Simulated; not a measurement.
# Ag2P4Ce2, PBE: a self-consistent calculation at fixed positions

Program: an electronic-structure code (development build), plane waves with its own PAW datasets. The cell is a known structure type with other elements put in, then strained and with its atoms displaced. It was generated, and needn't be a real material.

## Input

Lengths are in Å, energies in eV and positions fractional. Keys for the starting density, mixing and convergence are left out.

```yaml
crystal:
  lattice:
    - [3.997884, -0.038665, 0.013326]
    - [-0.038665, 4.097486, -0.000342]
    - [0.034401, -0.000883, 10.466787]
  atoms:
    - { symbol: Ag, position: [0.774612, 0.23715, 0.004025] }
    - { symbol: Ag, position: [0.242073, 0.749404, 0.013734] }
    - { symbol: P, position: [0.215279, 0.241777, 0.17457] }
    - { symbol: P, position: [0.768845, 0.764524, 0.817611] }
    - { symbol: Ce, position: [0.22659, 0.236481, 0.713189] }
    - { symbol: Ce, position: [0.743874, 0.757181, 0.283518] }
    - { symbol: P, position: [0.781113, 0.248694, 0.490773] }
    - { symbol: P, position: [0.245406, 0.737116, 0.502878] }
kpoints:
  mp_grid: { grid: [5, 5, 2], shift: [0.5, 0.0, 0.0] }
magnetization:
  spin_polarized: false
scf:
  occupations: { method: fermi_dirac }
  lower_state_search: "off"
hamiltonian:
  pseudopotentials: { kind: paw }
  xc: pbe
basis:
  ecutwfc: 420
```

## Result

- Free energy: -31360.6989 eV per cell, -3920.0874 eV per atom (its zero depends on the PAW datasets)
- Energy extrapolated to zero smearing: -31360.5271 eV per cell
- Valence electrons: 82
- k-points at the start of the run: 26
- Spin: not polarised

Electrons near each atom are the smooth valence density's integral over a sphere (radii in Å: Ag 1.40, P 1.39, Ce 1.40). The spheres may overlap, only waves up to 11 Å⁻¹ are summed, and the values aren't ionic charges.

| Atom | Electrons |
|---|---|
| Ag 1 | 18.12 |
| Ag 2 | 18.10 |
| P 3 | 4.52 |
| P 4 | 4.39 |
| Ce 5 | 9.28 |
| Ce 6 | 9.29 |
| P 7 | 4.29 |
| P 8 | 4.28 |

Long-wave Fourier components of the smooth valence density, as its integral over the cell times exp(-iG·r), in electrons:

| h k l | d, Å | Re | Im |
|---|---|---|---|
| 0 0 1 | 10.467 | 26.5 | -2.17 |
| 0 0 2 | 5.233 | 19.9 | -3.89 |
| 0 1 0 | 4.097 | 2.29 | 0.07 |
| 1 0 0 | 3.997 | 5.40 | -0.08 |
| 0 1 -1 | 3.815 | -6.85 | -0.31 |
| 0 1 1 | 3.815 | 9.44 | 0.33 |
| 1 0 1 | 3.743 | 9.28 | 0.73 |
| 1 0 -1 | 3.726 | -4.03 | -0.80 |
| 0 0 3 | 3.489 | 25.2 | -5.03 |
| 0 1 -2 | 3.226 | 5.75 | -0.31 |
| 0 1 2 | 3.226 | -5.61 | -0.47 |
| 1 0 2 | 3.187 | -7.11 | -1.08 |
| 1 0 -2 | 3.167 | 11.3 | 0.44 |
| 1 -1 0 | 2.889 | -15.7 | 3.59 |

This state isn't known to be the ground state.
